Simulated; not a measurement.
# H12B4, a composed functional: a self-consistent calculation at fixed positions

Program: an electronic-structure code (development build), plane waves with its own PAW datasets. The cell matches entry 1535674 of the Crystallography Open Database, at 0.991 times its volume per atom.

## Input

Lengths are in Å, energies in eV and positions fractional. Keys for the starting density, mixing and convergence are left out.

```yaml
crystal:
  lattice:
    - [4.39166161, 0.0, 0.0]
    - [0.0, 6.48204587, 0.0]
    - [-1.52668648, 0.0, 5.52826068]
  atoms:
    - { symbol: H, position: [0.212, 0.507, 0.806] }
    - { symbol: H, position: [0.288, 0.007, 0.694] }
    - { symbol: H, position: [0.788, 0.493, 0.194] }
    - { symbol: H, position: [0.712, 0.993, 0.306] }
    - { symbol: H, position: [0.12, 0.374, 0.479] }
    - { symbol: H, position: [0.38, 0.874, 0.021] }
    - { symbol: H, position: [0.88, 0.626, 0.521] }
    - { symbol: H, position: [0.62, 0.126, 0.979] }
    - { symbol: H, position: [0.797, 0.354, 0.669] }
    - { symbol: H, position: [0.703, 0.854, 0.831] }
    - { symbol: H, position: [0.203, 0.646, 0.331] }
    - { symbol: H, position: [0.297, 0.146, 0.169] }
    - { symbol: B, position: [0.00205, 0.45871, 0.64507] }
    - { symbol: B, position: [0.49795, 0.95871, 0.85493] }
    - { symbol: B, position: [0.99795, 0.54129, 0.35493] }
    - { symbol: B, position: [0.50205, 0.04129, 0.14507] }
kpoints:
  mp_grid: { grid: [4, 3, 3], shift: [0.5, 0.5, 0.5] }
magnetization:
  spin_polarized: false
scf:
  occupations: { method: methfessel_paxton, width: 0.1349 }
  lower_state_search: "off"
hamiltonian:
  pseudopotentials: { kind: paw }
  xc: { exchange: rpw86, correlation: pbe }
basis:
  ecutwfc: 420
```

## Result

- Free energy: -828.8205 eV per cell, -51.8013 eV per atom (its zero depends on the PAW datasets)
- Energy extrapolated to zero smearing: -828.8205 eV per cell
- Valence electrons: 24
- k-points at the start of the run: 12
- Spin: not polarised

Electrons near each atom are the smooth valence density's integral over a sphere (radii in Å: H 0.66, B 1.15). The spheres may overlap, only waves up to 11 Å⁻¹ are summed, and the values aren't ionic charges.

| Atom | Electrons |
|---|---|
| H 1 | 0.82 |
| H 2 | 0.82 |
| H 3 | 0.82 |
| H 4 | 0.82 |
| H 5 | 0.78 |
| H 6 | 0.78 |
| H 7 | 0.78 |
| H 8 | 0.78 |
| H 9 | 0.82 |
| H 10 | 0.82 |
| H 11 | 0.82 |
| H 12 | 0.82 |
| B 13 | 3.60 |
| B 14 | 3.60 |
| B 15 | 3.60 |
| B 16 | 3.60 |

Long-wave Fourier components of the smooth valence density, as its integral over the cell times exp(-iG·r), in electrons:

| h k l | d, Å | Re | Im |
|---|---|---|---|
| 0 1 1 | 4.206 | 6.71 | 0.00 |
| 0 1 -1 | 4.206 | 6.71 | 0.00 |
| 1 0 -1 | 3.899 | -6.99 | 0.00 |
| 1 1 0 | 3.544 | -9.42 | 0.00 |
| 1 -1 0 | 3.544 | -9.42 | 0.00 |
| 1 1 -1 | 3.341 | -1.68 | 0.00 |
| 1 -1 -1 | 3.341 | 1.68 | 0.00 |
| 0 2 0 | 3.241 | 7.79 | 0.00 |
| 1 0 1 | 2.998 | -5.18 | 0.00 |
| 0 2 1 | 2.796 | -3.84 | 0.00 |
| 0 2 -1 | 2.796 | 3.84 | 0.00 |
| 0 0 2 | 2.764 | -2.38 | 0.00 |
| 1 1 1 | 2.721 | 1.40 | 0.00 |
| 1 -1 1 | 2.721 | -1.40 | 0.00 |

This state isn't known to be the ground state.
